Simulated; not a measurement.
# Ge6La2Co2, PBE: a self-consistent calculation at fixed positions

Program: an electronic-structure code (development build), plane waves with its own PAW datasets. The cell is strained, with displaced atoms. It was generated, and needn't be a real material.

## Input

Lengths are in Å, energies in eV and positions fractional. Keys for the starting density, mixing and convergence are left out.

```yaml
crystal:
  lattice:
    - [-2.002273, 6.390601, 4.729933]
    - [4.243513, 0.067599, 0.015943]
    - [2.137472, 2.173581, -4.727704]
  atoms:
    - { symbol: Ge, position: [0.377112, 0.733887, 0.901922] }
    - { symbol: Ge, position: [0.890907, 0.80377, 0.334743] }
    - { symbol: La, position: [0.179508, 0.32741, 0.526369] }
    - { symbol: La, position: [0.644244, 0.280477, 0.944999] }
    - { symbol: Ge, position: [0.314868, 0.049723, 0.12143] }
    - { symbol: Ge, position: [0.763431, 0.076143, 0.542668] }
    - { symbol: Ge, position: [0.074426, 0.597512, 0.854498] }
    - { symbol: Ge, position: [0.514699, 0.631783, 0.356131] }
    - { symbol: Co, position: [0.998773, 0.012909, 0.939505] }
    - { symbol: Co, position: [0.518617, 0.995857, 0.509483] }
kpoints:
  mp_grid: { grid: [3, 5, 4], shift: [0.0, 0.5, 0.0] }
magnetization:
  spin_polarized: false
scf:
  occupations: { method: fermi_dirac }
  lower_state_search: "off"
hamiltonian:
  pseudopotentials: { kind: paw }
  xc: pbe
basis:
  ecutwfc: 420
```

## Result

- Free energy: -48523.7715 eV per cell, -4852.3771 eV per atom (its zero depends on the PAW datasets)
- Energy extrapolated to zero smearing: -48523.7131 eV per cell
- Valence electrons: 140
- k-points at the start of the run: 31
- Spin: not polarised

Electrons near each atom are the smooth valence density's integral over a sphere (radii in Å: Ge 1.40, La 1.40, Co 1.39). The spheres may overlap, only waves up to 11 Å⁻¹ are summed, and the values aren't ionic charges.

| Atom | Electrons |
|---|---|
| Ge 1 | 13.52 |
| Ge 2 | 13.04 |
| La 3 | 8.39 |
| La 4 | 8.38 |
| Ge 5 | 13.42 |
| Ge 6 | 13.71 |
| Ge 7 | 13.35 |
| Ge 8 | 13.70 |
| Co 9 | 17.07 |
| Co 10 | 17.89 |

Long-wave Fourier components of the smooth valence density, as the integral over the cell of the density times exp(-iG·r), in electrons:

| h k l | d, Å | Re | Im |
|---|---|---|---|
| 1 0 0 | 7.802 | -6.30 | -3.56 |
| 0 0 1 | 5.081 | -0.68 | 1.90 |
| 1 0 -1 | 4.736 | 14.8 | -35.7 |
| 2 0 0 | 3.901 | 24.4 | 7.47 |
| 1 0 1 | 3.900 | 23.9 | -12.0 |
| 0 1 0 | 3.882 | 30.9 | 15.6 |
| 1 -1 -1 | 3.861 | 14.4 | 0.92 |
| 0 1 1 | 3.767 | 1.17 | -1.18 |
| 1 -1 0 | 3.687 | -5.62 | 11.2 |
| 2 0 -1 | 3.465 | -12.4 | 3.47 |
| 1 1 0 | 3.297 | 3.89 | 7.50 |
| 2 -1 -1 | 3.217 | 5.66 | 8.29 |
| 1 1 1 | 3.062 | 14.7 | -4.23 |
| 2 -1 0 | 2.966 | 17.0 | -4.01 |

This state isn't known to be the ground state. Spin polarisation was switched off, and a magnetic state may lie much lower.
